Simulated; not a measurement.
# MnKF3, a composed functional: a self-consistent calculation at fixed positions

Program: an electronic-structure code (development build), plane waves with its own PAW datasets. The cell is a known structure type with other elements put in, at an estimated volume. It was generated, and needn't be a real material.

## Input

Lengths are in Å, energies in eV and positions fractional. Keys for the starting density, mixing and convergence are left out.

```yaml
crystal:
  lattice:
    - [4.170649, 0.0, 0.0]
    - [0.0, 4.170649, 0.0]
    - [0.0, 0.0, 4.170649]
  atoms:
    - { symbol: Mn, position: [0.0, 0.0, 0.0], spin: 4.5 }
    - { symbol: K, position: [0.5, 0.5, 0.5], spin: 0.0 }
    - { symbol: F, position: [0.5, 0.0, 0.0], spin: 0.0 }
    - { symbol: F, position: [0.0, 0.5, 0.0], spin: 0.0 }
    - { symbol: F, position: [0.0, 0.0, 0.5], spin: 0.0 }
kpoints:
  mp_grid: { grid: [3, 3, 3], shift: [0, 0, 0] }
magnetization:
  spin_polarized: true
scf:
  occupations: { method: fermi_dirac, width: 0.0136 }
hamiltonian:
  pseudopotentials: { kind: paw }
  xc: { preset: r2scan0, exx: 0.184 }
basis:
  ecutwfc: 500
```

## Result

The hybrid ran on the mesh above. Its free energy and density were then corrected to a 4×4×4 mesh, by adding the change that an r2SCAN run showed between the two meshes.

- Free energy: -7880.5235 eV per cell, -1576.1047 eV per atom (its zero depends on the PAW datasets)
- Valence electrons: 45
- k-points at the start of the run: 4
- Spin: collinear
- Total spin moment of the cell: about 5.0 μB

Electrons near each atom are the smooth valence density's integral over a sphere (radii in Å: Mn 1.40, K 1.40, F 0.96). The spheres may overlap, only waves up to 11 Å⁻¹ are summed, and the values aren't ionic charges. The spin moments are the program's own, from other spheres that don't overlap.

| Atom | Electrons | Spin moment, μB |
|---|---|---|
| Mn 1 | 14.23 | 4.26 |
| K 2 | 7.80 | 0.00 |
| F 3 | 6.78 | 0.07 |
| F 4 | 6.78 | 0.07 |
| F 5 | 6.78 | 0.07 |

Long-wave Fourier components of the smooth valence density, as its integral over the cell times exp(-iG·r), in electrons:

| h k l | d, Å | Re | Im |
|---|---|---|---|
| 0 0 1 | 4.171 | 11.9 | 0.00 |
| 0 1 0 | 4.171 | 11.9 | 0.00 |
| 1 0 0 | 4.171 | 11.9 | 0.00 |
| 0 1 1 | 2.949 | 9.68 | 0.00 |
| 0 1 -1 | 2.949 | 9.68 | 0.00 |
| 1 0 1 | 2.949 | 9.68 | 0.00 |
| 1 0 -1 | 2.949 | 9.68 | 0.00 |
| 1 1 0 | 2.949 | 9.68 | 0.00 |
| 1 -1 0 | 2.949 | 9.68 | 0.00 |
| 1 1 1 | 2.408 | -9.38 | 0.00 |
| 1 1 -1 | 2.408 | -9.38 | 0.00 |
| 1 -1 1 | 2.408 | -9.38 | 0.00 |
| 1 -1 -1 | 2.408 | -9.38 | 0.00 |
| 0 0 2 | 2.085 | 23.8 | 0.00 |

This state isn't known to be the ground state.
